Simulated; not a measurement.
# ThSe, a composed functional: a self-consistent calculation at fixed positions

Program: an electronic-structure code (development build), plane waves with its own PAW datasets. The cell is a known structure type with other elements put in, then strained and with its atoms displaced. It was generated, and needn't be a real material.

## Input

Lengths are in Å, energies in eV and positions fractional. Keys for the starting density, mixing and convergence are left out.

```yaml
crystal:
  lattice:
    - [0.006509, 3.055271, 3.070065]
    - [3.10124, -0.043005, 3.11958]
    - [3.075715, 3.079261, -0.01748]
  atoms:
    - { symbol: Th, position: [0.959501, 0.975523, 0.034619] }
    - { symbol: Se, position: [0.498067, 0.520524, 0.472514] }
kpoints:
  mp_grid: { grid: [3, 3, 3], shift: [0, 0, 0] }
magnetization:
  spin_polarized: false
scf:
  occupations: { method: fermi_dirac }
hamiltonian:
  pseudopotentials: { kind: paw }
  xc:
    exchange: pbe
    correlation: pbe
    exx: [{ coeff: 0.345, omega: 0.429 }, { coeff: 0.081 }]
basis:
  ecutwfc: 420
```

## Result

The hybrid ran on the mesh above. Its free energy and density were then corrected to a 5×5×5 mesh, by adding the change that a PBE run showed between the two meshes.

- Free energy: -18709.6555 eV per cell, -9354.8277 eV per atom (its zero depends on the PAW datasets)
- Valence electrons: 28
- k-points at the start of the run: 14
- Spin: not polarised

Electrons near each atom are the smooth valence density's integral over a sphere (radii in Å: Th 1.40, Se 1.40). The spheres may overlap, only waves up to 11 Å⁻¹ are summed, and the values aren't ionic charges.

| Atom | Electrons |
|---|---|
| Th 1 | 8.41 |
| Se 2 | 15.20 |

Long-wave Fourier components of the smooth valence density, as the integral over the cell of the density times exp(-iG·r), in electrons:

| h k l | d, Å | Re | Im |
|---|---|---|---|
| 0 1 0 | 3.616 | -6.92 | 2.39 |
| 0 0 1 | 3.577 | -6.91 | -3.22 |
| 1 1 1 | 3.550 | -7.07 | 0.29 |
| 1 0 0 | 3.540 | -7.17 | 1.15 |
| 1 1 0 | 3.103 | 14.6 | 0.29 |
| 1 0 1 | 3.088 | 14.8 | 2.17 |
| 0 1 1 | 3.085 | 14.9 | 0.23 |
| 0 1 -1 | 2.213 | 9.70 | -1.98 |
| 1 2 1 | 2.199 | 9.98 | -0.10 |
| 1 -1 0 | 2.189 | 9.96 | 1.36 |
| 1 0 -1 | 2.177 | 9.69 | -0.68 |
| 1 1 2 | 2.176 | 9.77 | 1.88 |
| 2 1 1 | 2.166 | 9.72 | 1.20 |
| 1 2 0 | 1.887 | -6.39 | 2.14 |

This state isn't known to be the ground state.
